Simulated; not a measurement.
# Li5N5Bi, a composed functional: a self-consistent calculation at fixed positions

Program: an electronic-structure code (development build), plane waves with its own PAW datasets. The cell is a known structure type with other elements put in, then strained and with its atoms displaced. It was generated, and needn't be a real material.

## Input

Lengths are in Å, energies in eV and positions fractional. Keys for the starting density, mixing and convergence are left out.

```yaml
crystal:
  lattice:
    - [0.004389, 4.03127, -0.005576]
    - [4.892636, -2.010278, 0.014541]
    - [1.889034, 0.009745, -5.486909]
  atoms:
    - { symbol: Li, position: [0.30229, 0.650406, 0.821496] }
    - { symbol: Li, position: [0.67535, 0.389336, 0.151881] }
    - { symbol: "N", position: [0.146383, 0.280428, 0.1873] }
    - { symbol: "N", position: [0.876192, 0.737308, 0.839667] }
    - { symbol: Bi, position: [0.995115, 0.022751, 0.973199] }
    - { symbol: "N", position: [0.187644, 0.341907, 0.672266] }
    - { symbol: "N", position: [0.843981, 0.65696, 0.305589] }
    - { symbol: Li, position: [0.973594, 0.983617, 0.504063] }
    - { symbol: Li, position: [0.294679, 0.589643, 0.354872] }
    - { symbol: Li, position: [0.722425, 0.430002, 0.665607] }
    - { symbol: "N", position: [0.514223, 0.014461, 0.999141] }
kpoints:
  mp_grid: { grid: [5, 4, 4], shift: [0.0, 0.0, 0.5] }
magnetization:
  spin_polarized: false
scf:
  occupations: { method: fermi_dirac, width: 0.0232 }
  lower_state_search: "off"
hamiltonian:
  pseudopotentials: { kind: paw }
  xc:
    exchange: { pbe: { weight: 1.0, kappa: 1.24, mu: 0.2669 } }
    correlation: lyp
basis:
  ecutwfc: 420
```

## Result

- Free energy: -15442.6467 eV per cell, -1403.8770 eV per atom (its zero depends on the PAW datasets)
- Energy extrapolated to zero smearing: -15442.6412 eV per cell
- Valence electrons: 55
- k-points at the start of the run: 40
- Spin: not polarised

Electrons near each atom are the smooth valence density's integral over a sphere (radii in Å: Li 1.40, N 1.02, Bi 1.40). The spheres may overlap, only waves up to 11 Å⁻¹ are summed, and the values aren't ionic charges.

| Atom | Electrons |
|---|---|
| Li 1 | 3.55 |
| Li 2 | 3.94 |
| N 3 | 4.76 |
| N 4 | 5.10 |
| Bi 5 | 14.17 |
| N 6 | 4.93 |
| N 7 | 4.71 |
| Li 8 | 3.50 |
| Li 9 | 3.77 |
| Li 10 | 3.57 |
| N 11 | 4.94 |

Long-wave Fourier components of the smooth valence density, as its integral over the cell times exp(-iG·r), in electrons:

| h k l | d, Å | Re | Im |
|---|---|---|---|
| 0 0 1 | 5.491 | 14.0 | 1.88 |
| 0 1 0 | 4.632 | 4.06 | -1.02 |
| 0 1 1 | 4.289 | 12.4 | 1.17 |
| 1 0 0 | 3.698 | 14.1 | 0.15 |
| 1 -1 0 | 3.695 | 13.7 | 0.89 |
| 1 0 1 | 3.273 | 4.09 | 2.80 |
| 1 -1 -1 | 3.262 | 4.08 | -1.12 |
| 0 1 -1 | 3.083 | 12.8 | -2.70 |
| 1 -1 1 | 2.901 | 1.51 | 0.82 |
| 1 0 -1 | 2.896 | 1.79 | 0.24 |
| 0 1 2 | 2.791 | 4.11 | 2.10 |
| 0 0 2 | 2.746 | 0.58 | 2.18 |
| 1 1 1 | 2.492 | -0.02 | 1.20 |
| 1 -2 -1 | 2.486 | -0.31 | 0.13 |

This state isn't known to be the ground state.
